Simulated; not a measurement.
# Pd2Dy, PBE: a self-consistent calculation at fixed positions

Program: an electronic-structure code (development build), plane waves with its own PAW datasets. The cell is strained, with displaced atoms. It was generated, and needn't be a real material.

## Input

Lengths are in Å, energies in eV and positions fractional. Keys for the starting density, mixing and convergence are left out.

```yaml
crystal:
  lattice:
    - [0.211148, 4.096068, 0.114848]
    - [3.887498, 0.211148, 0.000546]
    - [2.048659, 2.013757, -4.719161]
  atoms:
    - { symbol: Pd, position: [0.72999, 0.250197, 0.505228], spin: 1.0 }
    - { symbol: Pd, position: [0.256227, 0.748832, 0.484678], spin: 1.0 }
    - { symbol: Dy, position: [0.987581, 0.998235, 0.010522], spin: -5.0 }
kpoints:
  mp_grid: { grid: [5, 5, 4], shift: [0.0, 0.0, 0.5] }
magnetization:
  spin_polarized: true
scf:
  occupations: { method: fermi_dirac, width: 0.0133 }
hamiltonian:
  pseudopotentials: { kind: paw }
  xc: pbe
basis:
  ecutwfc: 420
```

## Result

- Free energy: -24552.1942 eV per cell, -8184.0647 eV per atom (its zero depends on the PAW datasets)
- Energy extrapolated to zero smearing: -24552.1883 eV per cell
- Valence electrons: 56
- k-points at the start of the run: 50
- Spin: collinear
- Total spin moment of the cell: about -4.7 μB

Electrons near each atom are the smooth valence density's integral over a sphere (radii in Å: Pd 1.40, Dy 1.40). The spheres may overlap, only waves up to 11 Å⁻¹ are summed, and the values aren't ionic charges. The spin moments are the program's own, from other spheres that don't overlap.

| Atom | Electrons | Spin moment, μB |
|---|---|---|
| Pd 1 | 17.21 | 0.00 |
| Pd 2 | 17.21 | 0.00 |
| Dy 3 | 17.71 | -4.58 |

Long-wave Fourier components of the smooth valence density, as its integral over the cell times exp(-iG·r), in electrons:

| h k l | d, Å | Re | Im |
|---|---|---|---|
| 0 0 1 | 4.771 | -14.1 | -2.03 |
| 1 0 0 | 3.826 | 12.3 | 1.04 |
| 1 0 1 | 3.671 | 14.7 | 0.20 |
| 0 1 1 | 3.593 | 15.9 | -0.71 |
| 0 1 0 | 3.582 | 13.9 | 0.16 |
| 1 1 1 | 2.967 | -10.4 | -1.51 |
| 1 -1 0 | 2.669 | -9.28 | -0.06 |
| 1 0 -1 | 2.580 | 14.1 | 1.64 |
| 1 1 0 | 2.564 | 31.3 | 1.91 |
| 1 1 2 | 2.477 | 30.2 | 1.68 |
| 0 1 2 | 2.463 | 8.13 | -1.47 |
| 0 1 -1 | 2.453 | 9.56 | 0.86 |
| 1 0 2 | 2.440 | 11.5 | -0.48 |
| 0 0 2 | 2.385 | 28.6 | -0.19 |

This state isn't known to be the ground state. An open f shell has many self-consistent states, and a run often ends in a higher one.
